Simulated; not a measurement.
# Pr2Sm4, PBE +U: a self-consistent calculation at fixed positions

Program: an electronic-structure code (development build), plane waves with its own PAW datasets. The cell is a known structure type with other elements put in, at an estimated volume. It was generated, and needn't be a real material.

## Input

Lengths are in Å, energies in eV and positions fractional. Keys for the starting density, mixing and convergence are left out.

```yaml
crystal:
  lattice:
    - [0.0, 3.037007, 5.188874]
    - [0.0, -3.037007, 5.188874]
    - [5.351894, 3.037007, 0.0]
  atoms:
    - { symbol: Pr, position: [0.0, 0.0, 0.0] }
    - { symbol: Pr, position: [0.25, 0.25, 0.5] }
    - { symbol: Sm, position: [0.667, 0.333, 0.666] }
    - { symbol: Sm, position: [0.333, 0.667, 0.334] }
    - { symbol: Sm, position: [0.583, 0.917, 0.834] }
    - { symbol: Sm, position: [0.917, 0.583, 0.166] }
kpoints:
  mp_grid: { grid: [4, 4, 4], shift: [0.0, 0.0, 0.0] }
magnetization:
  spin_polarized: false
scf:
  occupations: { method: cold, width: 0.0126 }
hamiltonian:
  pseudopotentials: { kind: paw }
  xc: pbe
  hubbard:
    projectors: all-electron-ortho-atomic
    sites:
      - { species: Pr, l: f, u: 8.09, j: 0.7 }
      - { species: Sm, l: f, u: 5.75, j: 0.47 }
basis:
  ecutwfc: 420
```

## Result

- Free energy: -46818.1150 eV per cell, -7803.0192 eV per atom (its zero depends on the PAW datasets)
- Energy extrapolated to zero smearing: -46818.1150 eV per cell
- Valence electrons: 90
- k-points at the start of the run: 36 (the crystal's symmetry wasn't imposed)
- Spin: not polarised

Electrons near each atom are the smooth valence density's integral over a sphere (radii in Å: Pr 1.40, Sm 1.40). The spheres may overlap, only waves up to 11 Å⁻¹ are summed, and the values aren't ionic charges.

| Atom | Electrons |
|---|---|
| Pr 1 | 10.59 |
| Pr 2 | 10.59 |
| Sm 3 | 13.99 |
| Sm 4 | 13.99 |
| Sm 5 | 13.99 |
| Sm 6 | 13.99 |

Eigenvalues of the Hubbard occupation matrices (for one spin):

- Pr 1 4f: 0.00 0.00 0.01 0.01 0.01 0.01 0.99
- Pr 2 4f: 0.00 0.00 0.01 0.01 0.01 0.01 0.99
- Sm 3 4f: 0.00 0.00 0.00 0.00 0.95 0.97 0.97
- Sm 4 4f: 0.00 0.00 0.00 0.00 0.95 0.97 0.97
- Sm 5 4f: 0.00 0.00 0.00 0.00 0.95 0.97 0.97
- Sm 6 4f: 0.00 0.00 0.00 0.00 0.95 0.97 0.97

Long-wave Fourier components of the smooth valence density, as its integral over the cell times exp(-iG·r), in electrons:

| h k l | d, Å | Re | Im |
|---|---|---|---|
| 0 1 0 | 4.708 | -3.14 | 3.14 |
| 0 1 -1 | 4.708 | -3.14 | -3.14 |
| 1 0 0 | 4.708 | -3.14 | 3.14 |
| 1 0 1 | 4.708 | -3.14 | -3.14 |
| 1 1 1 | 3.725 | -6.64 | 0.00 |
| 1 1 -1 | 3.725 | -6.64 | 0.00 |
| 0 1 1 | 2.950 | 22.5 | 22.5 |
| 0 1 -2 | 2.950 | 22.5 | -22.5 |
| 1 0 2 | 2.950 | 22.5 | -22.5 |
| 1 0 -1 | 2.950 | 22.5 | 22.5 |
| 1 2 0 | 2.894 | -3.19 | -3.19 |
| 1 2 -1 | 2.894 | -3.19 | 3.19 |
| 2 1 0 | 2.894 | -3.19 | -3.19 |
| 2 1 1 | 2.894 | -3.19 | 3.19 |

This state isn't known to be the ground state.
